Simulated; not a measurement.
# K2Pb2SBi2Te2, r2SCAN: a self-consistent calculation at fixed positions

Program: an electronic-structure code (development build), plane waves with its own PAW datasets. The cell is a stack of two films. It was generated, and needn't be a real material.

## Input

Lengths are in Å, energies in eV and positions fractional. Keys for the starting density, mixing and convergence are left out.

```yaml
crystal:
  lattice:
    - [4.274752, 0.010578, 0.068759]
    - [2.146536, 3.674198, 0.095934]
    - [0.279474, 0.288894, 17.978374]
  atoms:
    - { symbol: K, position: [0.06475, 0.480896, 0.052963] }
    - { symbol: K, position: [0.474765, 0.80196, 0.262455] }
    - { symbol: Pb, position: [0.831449, 0.021076, 0.164886] }
    - { symbol: Pb, position: [0.198827, 0.325616, 0.398683] }
    - { symbol: S, position: [0.221883, 0.181572, 0.606771] }
    - { symbol: Bi, position: [0.9107, 0.718427, 0.701086] }
    - { symbol: Bi, position: [0.586955, 0.42845, 0.508762] }
    - { symbol: Te, position: [0.525358, 0.446717, 0.783779] }
    - { symbol: Te, position: [0.191646, 0.140746, 0.924771] }
kpoints:
  mp_grid: { grid: [5, 5, 1], shift: [0.0, 0.0, 0.0] }
magnetization:
  spin_polarized: false
scf:
  occupations: { method: methfessel_paxton, width: 0.0265 }
  lower_state_search: "off"
hamiltonian:
  pseudopotentials: { kind: paw }
  xc: r2scan
basis:
  ecutwfc: 500
```

## Result

- Free energy: -66640.3520 eV per cell, -7404.4836 eV per atom (its zero depends on the PAW datasets)
- Energy extrapolated to zero smearing: -66640.3516 eV per cell
- Valence electrons: 114
- k-points at the start of the run: 13
- Spin: not polarised

Electrons near each atom are the smooth valence density's integral over a sphere (radii in Å: K 1.40, Pb 1.40, S 1.32, Bi 1.40, Te 1.40). The spheres may overlap, only waves up to 11 Å⁻¹ are summed, and the values aren't ionic charges.

| Atom | Electrons |
|---|---|
| K 1 | 8.03 |
| K 2 | 8.00 |
| Pb 3 | 12.10 |
| Pb 4 | 12.07 |
| S 5 | 5.25 |
| Bi 6 | 12.85 |
| Bi 7 | 12.76 |
| Te 8 | 14.16 |
| Te 9 | 14.02 |

Long-wave Fourier components of the smooth valence density, as its integral over the cell times exp(-iG·r), in electrons:

| h k l | d, Å | Re | Im |
|---|---|---|---|
| 0 0 1 | 17.964 | -2.76 | 9.39 |
| 0 0 2 | 8.982 | -5.14 | 0.73 |
| 0 0 3 | 5.988 | -8.34 | -8.72 |
| 0 0 4 | 4.491 | 8.48 | 14.6 |
| 1 1 0 | 3.699 | -4.77 | 0.77 |
| 1 0 0 | 3.686 | 0.48 | -5.96 |
| 0 1 0 | 3.667 | -11.5 | -14.4 |
| 1 1 1 | 3.655 | -4.17 | 1.02 |
| 1 0 1 | 3.618 | 11.7 | -6.47 |
| 0 1 1 | 3.617 | 14.3 | -13.0 |
| 1 0 -1 | 3.603 | 11.8 | -1.09 |
| 0 0 5 | 3.593 | -3.16 | 12.2 |
| 1 1 -1 | 3.592 | -2.14 | -7.13 |
| 0 1 -1 | 3.571 | 13.6 | 13.3 |

This state isn't known to be the ground state.
